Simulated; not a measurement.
# Bi2O2Br2, RPBE with spin-orbit coupling: a self-consistent calculation at fixed positions

Program: an electronic-structure code (development build), plane waves with its own PAW datasets. The cell matches entry 9009161 of the Crystallography Open Database, at 1.006 times its volume per atom.

## Input

Lengths are in Å, energies in eV and positions fractional. Keys for the starting density, mixing and convergence are left out.

```yaml
crystal:
  lattice:
    - [3.92400507, 0.0, 0.0]
    - [0.0, 3.92400507, 0.0]
    - [0.0, 0.0, 8.09351097]
  atoms:
    - { symbol: Bi, position: [0.0, 0.5, 0.154] }
    - { symbol: Bi, position: [0.5, 0.0, 0.846] }
    - { symbol: O, position: [0.0, 0.0, 0.0] }
    - { symbol: O, position: [0.5, 0.5, 0.0] }
    - { symbol: Br, position: [0.0, 0.5, 0.653] }
    - { symbol: Br, position: [0.5, 0.0, 0.347] }
kpoints:
  mp_grid: { grid: [5, 5, 3], shift: [0.0, 0.0, 0.5] }
magnetization:
  noncollinear: true
  spin_orbit: true
scf:
  occupations: { method: gaussian, width: 0.1347 }
hamiltonian:
  pseudopotentials: { kind: paw_fr }
  xc: rpbe
basis:
  ecutwfc: 420
```

## Result

- Free energy: -31626.3644 eV per cell, -5271.0607 eV per atom (its zero depends on the PAW datasets)
- Energy extrapolated to zero smearing: -31626.3644 eV per cell
- Valence electrons: 56
- k-points at the start of the run: 12
- Spin: spinor wavefunctions, with every site's spin moment under 0.01 μB

Electrons near each atom are the smooth valence density's integral over a sphere (radii in Å: Bi 1.40, O 0.95, Br 1.40). The spheres may overlap, only waves up to 11 Å⁻¹ are summed, and the values aren't ionic charges.

| Atom | Electrons |
|---|---|
| Bi 1 | 12.65 |
| Bi 2 | 12.65 |
| O 3 | 5.65 |
| O 4 | 5.65 |
| Br 5 | 6.09 |
| Br 6 | 6.09 |

Long-wave Fourier components of the smooth valence density, as its integral over the cell times exp(-iG·r), in electrons:

| h k l | d, Å | Re | Im |
|---|---|---|---|
| 0 0 1 | 8.094 | 19.6 | 0.00 |
| 0 0 2 | 4.047 | 0.04 | 0.00 |
| 0 1 1 | 3.531 | 0.00 | 8.86 |
| 0 1 -1 | 3.531 | 0.00 | -8.86 |
| 1 0 1 | 3.531 | 0.00 | -8.86 |
| 1 0 -1 | 3.531 | 0.00 | 8.86 |
| 0 1 2 | 2.817 | 0.00 | 18.4 |
| 0 1 -2 | 2.817 | 0.00 | -18.4 |
| 1 0 2 | 2.817 | 0.00 | -18.4 |
| 1 0 -2 | 2.817 | 0.00 | 18.4 |
| 1 1 0 | 2.775 | -10.8 | 0.00 |
| 1 -1 0 | 2.775 | -10.8 | 0.00 |
| 0 0 3 | 2.698 | -0.88 | 0.00 |
| 1 1 1 | 2.625 | 2.97 | 0.00 |

This state isn't known to be the ground state.
